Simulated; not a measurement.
# Tl3Tb, PBE0: a self-consistent calculation at fixed positions

Program: an electronic-structure code (development build), plane waves with its own PAW datasets. The cell is a known structure type with other elements put in, at an estimated volume. It was generated, and needn't be a real material.

## Input

Lengths are in Å, energies in eV and positions fractional. Keys for the starting density, mixing and convergence are left out.

```yaml
crystal:
  lattice:
    - [4.649382, 0.0, 0.0]
    - [0.0, 4.649382, 0.0]
    - [0.0, 0.0, 4.649382]
  atoms:
    - { symbol: Tl, position: [0.0, 0.5, 0.5] }
    - { symbol: Tl, position: [0.5, 0.0, 0.5] }
    - { symbol: Tl, position: [0.5, 0.5, 0.0] }
    - { symbol: Tb, position: [0.0, 0.0, 0.0] }
kpoints:
  mp_grid: { grid: [2, 2, 2], shift: [0, 0, 0] }
magnetization:
  spin_polarized: false
scf:
  occupations: { method: fermi_dirac }
hamiltonian:
  pseudopotentials: { kind: paw }
  xc: pbe0
basis:
  ecutwfc: 420
```

## Result

The hybrid ran on the mesh above. Its free energy and density were then corrected to a 4×4×4 mesh, by adding the change that a PBE run showed between the two meshes.

- Free energy: -44271.9238 eV per cell, -11067.9810 eV per atom (its zero depends on the PAW datasets)
- Valence electrons: 58
- Spin: not polarised

Electrons near each atom are the smooth valence density's integral over a sphere (radii in Å: Tl 1.40, Tb 1.40). The spheres may overlap, only waves up to 11 Å⁻¹ are summed, and the values aren't ionic charges.

| Atom | Electrons |
|---|---|
| Tl 1 | 11.36 |
| Tl 2 | 11.35 |
| Tl 3 | 11.35 |
| Tb 4 | 16.70 |

Long-wave Fourier components of the smooth valence density, as its integral over the cell times exp(-iG·r), in electrons:

| h k l | d, Å | Re | Im |
|---|---|---|---|
| 0 0 1 | 4.649 | 5.14 | 0.00 |
| 0 1 0 | 4.649 | 5.14 | 0.00 |
| 1 0 0 | 4.649 | 5.15 | 0.00 |
| 0 1 1 | 3.288 | 4.54 | 0.00 |
| 0 1 -1 | 3.288 | 4.62 | 0.00 |
| 1 0 1 | 3.288 | 4.56 | 0.00 |
| 1 0 -1 | 3.288 | 4.56 | 0.00 |
| 1 1 0 | 3.288 | 4.55 | 0.00 |
| 1 -1 0 | 3.288 | 4.56 | 0.00 |
| 1 1 1 | 2.684 | 28.5 | 0.00 |
| 1 1 -1 | 2.684 | 28.5 | 0.00 |
| 1 -1 1 | 2.684 | 28.5 | 0.00 |
| 1 -1 -1 | 2.684 | 28.5 | 0.00 |
| 0 0 2 | 2.325 | 23.8 | 0.00 |

A later search on this cell and these settings reached a lower state, so the state above isn't the ground state.
